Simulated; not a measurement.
# Li7Pt4, PBE: a self-consistent calculation at fixed positions

Program: an electronic-structure code (development build), plane waves with its own PAW datasets. The cell is a crystal's, with a point defect. It was generated, and needn't be a real material.

## Input

Lengths are in Å, energies in eV and positions fractional. Keys for the starting density, mixing and convergence are left out.

```yaml
crystal:
  lattice:
    - [4.310377, -0.005453, -5.5367]
    - [-2.092569, 3.626335, 0.053264]
    - [4.140655, 0.052077, 5.402458]
  atoms:
    - { symbol: Li, position: [0.535136, 0.674274, 0.782436] }
    - { symbol: Li, position: [0.295659, 0.664188, 0.041092] }
    - { symbol: Li, position: [0.783802, 0.663575, 0.536423] }
    - { symbol: Li, position: [0.202472, 0.338412, 0.460582] }
    - { symbol: Li, position: [0.706336, 0.317193, 0.957383] }
    - { symbol: Li, position: [0.453199, 0.332195, 0.20924] }
    - { symbol: Li, position: [0.957205, 0.341398, 0.708291] }
    - { symbol: Pt, position: [0.001637, 0.993502, 0.997327] }
    - { symbol: Pt, position: [0.506927, 0.004569, 0.499831] }
    - { symbol: Pt, position: [0.251996, 0.991816, 0.74656] }
    - { symbol: Pt, position: [0.756411, 0.016641, 0.254494] }
kpoints:
  mp_grid: { grid: [3, 5, 3], shift: [0.5, 0.0, 0.5] }
magnetization:
  spin_polarized: false
scf:
  occupations: { method: fermi_dirac }
  lower_state_search: "off"
hamiltonian:
  pseudopotentials: { kind: paw }
  xc: pbe
basis:
  ecutwfc: 420
```

## Result

- Free energy: -51529.8914 eV per cell, -4684.5356 eV per atom (its zero depends on the PAW datasets)
- Energy extrapolated to zero smearing: -51529.8345 eV per cell
- Valence electrons: 93
- k-points at the start of the run: 23
- Spin: not polarised

Electrons near each atom are the smooth valence density's integral over a sphere (radii in Å: Li 1.40, Pt 1.40). The spheres may overlap, only waves up to 11 Å⁻¹ are summed, and the values aren't ionic charges.

| Atom | Electrons |
|---|---|
| Li 1 | 2.90 |
| Li 2 | 2.84 |
| Li 3 | 2.88 |
| Li 4 | 2.79 |
| Li 5 | 2.83 |
| Li 6 | 2.88 |
| Li 7 | 2.91 |
| Pt 8 | 16.89 |
| Pt 9 | 16.94 |
| Pt 10 | 16.92 |
| Pt 11 | 16.90 |

Long-wave Fourier components of the smooth valence density, as its integral over the cell times exp(-iG·r), in electrons:

| h k l | d, Å | Re | Im |
|---|---|---|---|
| 1 0 0 | 6.158 | -2.13 | 1.10 |
| 0 0 1 | 6.035 | -0.31 | 2.71 |
| 1 0 -1 | 5.467 | -0.03 | -2.86 |
| 1 -1 0 | 3.942 | -0.60 | 1.42 |
| 0 1 -1 | 3.877 | 3.28 | 1.85 |
| 1 0 1 | 3.671 | 43.9 | 0.30 |
| 0 1 0 | 3.638 | 43.5 | -2.27 |
| 1 -1 1 | 3.635 | 43.3 | -2.70 |
| 2 0 -1 | 3.293 | -0.47 | -0.95 |
| 1 0 -2 | 3.237 | 2.82 | 0.32 |
| 2 0 0 | 3.079 | -1.54 | 0.89 |
| 2 -1 0 | 3.074 | 1.60 | -0.18 |
| 1 -1 -1 | 3.044 | -1.52 | 0.18 |
| 0 0 2 | 3.017 | 1.56 | -0.41 |

This state isn't known to be the ground state.
